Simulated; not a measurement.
# HSb, a composed functional: a self-consistent calculation at fixed positions

Program: an electronic-structure code (development build), plane waves with its own PAW datasets. The cell is a known structure type with other elements put in, at an estimated volume. It was generated, and needn't be a real material.

## Input

Lengths are in Å, energies in eV and positions fractional. Keys for the starting density, mixing and convergence are left out.

```yaml
crystal:
  lattice:
    - [0.0, 2.6455, 2.6455]
    - [2.6455, 0.0, 2.6455]
    - [2.6455, 2.6455, 0.0]
  atoms:
    - { symbol: H, position: [0.0, 0.0, 0.0] }
    - { symbol: Sb, position: [0.5, 0.5, 0.5] }
kpoints:
  mp_grid: { grid: [6, 6, 6], shift: [0.0, 0.0, 0.0] }
magnetization:
  spin_polarized: false
scf:
  occupations: { method: fermi_dirac }
  lower_state_search: "off"
hamiltonian:
  pseudopotentials: { kind: paw }
  xc: { exchange: { pbe: 0.57, rpbe: 0.43 }, correlation: pbesol }
basis:
  ecutwfc: 420
```

## Result

- Free energy: -6512.1981 eV per cell, -3256.0990 eV per atom (its zero depends on the PAW datasets)
- Energy extrapolated to zero smearing: -6512.1809 eV per cell
- Valence electrons: 16
- k-points at the start of the run: 16
- Spin: not polarised

Electrons near each atom are the smooth valence density's integral over a sphere (radii in Å: H 0.66, Sb 1.40). The spheres may overlap, only waves up to 11 Å⁻¹ are summed, and the values aren't ionic charges.

| Atom | Electrons |
|---|---|
| H 1 | 0.51 |
| Sb 2 | 12.79 |

Long-wave Fourier components of the smooth valence density, as its integral over the cell times exp(-iG·r), in electrons:

| h k l | d, Å | Re | Im |
|---|---|---|---|
| 0 0 1 | 3.055 | -8.24 | 0.00 |
| 0 1 0 | 3.055 | -8.24 | 0.00 |
| 1 0 0 | 3.055 | -8.24 | 0.00 |
| 1 1 1 | 3.055 | -8.24 | 0.00 |
| 0 1 1 | 2.646 | 8.45 | 0.00 |
| 1 0 1 | 2.646 | 8.45 | 0.00 |
| 1 1 0 | 2.646 | 8.45 | 0.00 |
| 0 1 -1 | 1.871 | 5.75 | 0.00 |
| 1 0 -1 | 1.871 | 5.75 | 0.00 |
| 1 1 2 | 1.871 | 5.75 | 0.00 |
| 1 -1 0 | 1.871 | 5.75 | 0.00 |
| 1 2 1 | 1.871 | 5.75 | 0.00 |
| 2 1 1 | 1.871 | 5.75 | 0.00 |
| 1 1 -1 | 1.595 | -4.13 | 0.00 |

This state isn't known to be the ground state.
